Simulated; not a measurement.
# Er2BaLiO5, a composed functional: a self-consistent calculation at fixed positions

Program: an electronic-structure code (development build), plane waves with its own PAW datasets. The cell is a known structure type with other elements put in, then strained and with its atoms displaced. It was generated, and needn't be a real material.

## Input

Lengths are in Å, energies in eV and positions fractional. Keys for the starting density, mixing and convergence are left out.

```yaml
crystal:
  lattice:
    - [-0.276761, 5.833749, 0.093495]
    - [3.954226, -0.181013, -0.004229]
    - [1.845095, 2.734367, -5.762769]
  atoms:
    - { symbol: Er, position: [0.175922, 0.253173, 0.605306] }
    - { symbol: Er, position: [0.800177, 0.815769, 0.449935] }
    - { symbol: Ba, position: [0.519272, 0.022328, 0.966089] }
    - { symbol: Li, position: [0.972895, 0.516838, 0.980323] }
    - { symbol: O, position: [0.399241, 0.655941, 0.68974] }
    - { symbol: O, position: [0.932947, 0.610307, 0.700418] }
    - { symbol: O, position: [0.598968, 0.380509, 0.308881] }
    - { symbol: O, position: [0.117532, 0.353586, 0.29352] }
    - { symbol: O, position: [0.012757, 0.025039, 0.963139] }
kpoints:
  mp_grid: { grid: [4, 5, 3], shift: [0.0, 0.0, 0.0] }
magnetization:
  spin_polarized: false
scf:
  occupations: { method: gaussian, width: 0.0471 }
  lower_state_search: "off"
hamiltonian:
  pseudopotentials: { kind: paw }
  xc: { exchange: { rpbe: 0.79, slater: 0.21 }, correlation: pbe }
basis:
  ecutwfc: 420
```

## Result

- Free energy: -33006.2025 eV per cell, -3667.3558 eV per atom (its zero depends on the PAW datasets)
- Energy extrapolated to zero smearing: -33006.1698 eV per cell
- Valence electrons: 87
- k-points at the start of the run: 31
- Spin: not polarised

Electrons near each atom are the smooth valence density's integral over a sphere (radii in Å: Er 1.40, Ba 1.40, Li 1.40, O 0.95). The spheres may overlap, only waves up to 11 Å⁻¹ are summed, and the values aren't ionic charges.

| Atom | Electrons |
|---|---|
| Er 1 | 20.30 |
| Er 2 | 20.08 |
| Ba 3 | 7.35 |
| Li 4 | 3.55 |
| O 5 | 5.60 |
| O 6 | 5.71 |
| O 7 | 5.48 |
| O 8 | 5.55 |
| O 9 | 5.61 |

Long-wave Fourier components of the smooth valence density, as its integral over the cell times exp(-iG·r), in electrons:

| h k l | d, Å | Re | Im |
|---|---|---|---|
| 0 0 1 | 5.805 | -25.7 | 8.85 |
| 1 0 0 | 5.265 | 15.7 | 0.27 |
| 1 0 1 | 5.133 | 5.93 | 1.88 |
| 0 1 0 | 3.732 | 0.33 | -2.66 |
| 0 1 1 | 3.732 | 6.70 | -3.05 |
| 1 -1 0 | 3.413 | 27.2 | 9.15 |
| 1 0 -1 | 3.270 | -19.7 | -6.37 |
| 1 0 2 | 3.175 | -15.3 | 6.36 |
| 1 1 1 | 3.130 | 26.7 | -9.26 |
| 1 -1 -1 | 2.966 | -20.4 | -7.12 |
| 1 -1 1 | 2.918 | -27.6 | -6.59 |
| 2 0 1 | 2.906 | 19.1 | 2.91 |
| 0 0 2 | 2.903 | 9.86 | -1.90 |
| 1 1 0 | 2.775 | -23.3 | 2.29 |

This state isn't known to be the ground state.
